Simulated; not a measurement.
# AsRbF6, PBE: a self-consistent calculation at fixed positions

Program: an electronic-structure code (development build), plane waves with its own PAW datasets. The cell is a known structure type with other elements put in, at an estimated volume, with no exact symmetry. It was generated, and needn't be a real material.

## Input

Lengths are in Å, energies in eV and positions fractional. Keys for the starting density, mixing and convergence are left out.

```yaml
crystal:
  lattice:
    - [3.7386607, 2.16470466, 2.56993691]
    - [-3.70101581, 2.12596134, 2.54753619]
    - [-0.01472995, -4.29642187, 2.56360089]
  atoms:
    - { symbol: As, position: [0.987652, 0.993756, 0.016728] }
    - { symbol: Rb, position: [0.496707, 0.503355, 0.466543] }
    - { symbol: F, position: [0.724477, 0.772658, 0.108227] }
    - { symbol: F, position: [0.131472, 0.731517, 0.795233] }
    - { symbol: F, position: [0.823212, 0.116958, 0.72757] }
    - { symbol: F, position: [0.309537, 0.235133, 0.901666] }
    - { symbol: F, position: [0.909459, 0.275647, 0.20324] }
    - { symbol: F, position: [0.214537, 0.900745, 0.297316] }
kpoints:
  mp_grid: { grid: [4, 4, 4], shift: [0.0, 0.0, 0.0] }
magnetization:
  spin_polarized: false
scf:
  occupations: { method: gaussian, width: 0.0382 }
hamiltonian:
  pseudopotentials: { kind: paw }
  xc: pbe
basis:
  ecutwfc: 420
```

## Result

- Free energy: -12975.2190 eV per cell, -1621.9024 eV per atom (its zero depends on the PAW datasets)
- Energy extrapolated to zero smearing: -12975.2190 eV per cell
- Valence electrons: 66
- k-points at the start of the run: 36
- Spin: not polarised

Electrons near each atom are the smooth valence density's integral over a sphere (radii in Å: As 1.40, Rb 1.40, F 0.96). The spheres may overlap, only waves up to 11 Å⁻¹ are summed, and the values aren't ionic charges.

| Atom | Electrons |
|---|---|
| As 1 | 16.03 |
| Rb 2 | 7.46 |
| F 3 | 6.73 |
| F 4 | 6.66 |
| F 5 | 6.71 |
| F 6 | 6.63 |
| F 7 | 6.77 |
| F 8 | 6.69 |

Long-wave Fourier components of the smooth valence density, as its integral over the cell times exp(-iG·r), in electrons:

| h k l | d, Å | Re | Im |
|---|---|---|---|
| 1 0 0 | 4.960 | 16.3 | -0.77 |
| 0 0 1 | 4.939 | 17.0 | -2.60 |
| 0 1 0 | 4.909 | 15.4 | -0.02 |
| 1 0 -1 | 3.736 | 11.8 | 1.82 |
| 1 -1 0 | 3.720 | 14.4 | 0.83 |
| 0 1 -1 | 3.703 | 11.2 | -0.26 |
| 1 0 1 | 3.304 | 17.3 | 1.20 |
| 1 1 0 | 3.296 | 19.1 | 0.10 |
| 0 1 1 | 3.296 | 16.4 | -0.76 |
| 1 -1 -1 | 2.977 | 12.5 | 2.97 |
| 1 1 -1 | 2.969 | 11.6 | 1.85 |
| 1 -1 1 | 2.966 | 11.5 | -2.03 |
| 1 1 1 | 2.560 | -16.1 | 3.46 |
| 2 0 0 | 2.480 | -2.16 | 4.55 |

This state isn't known to be the ground state.
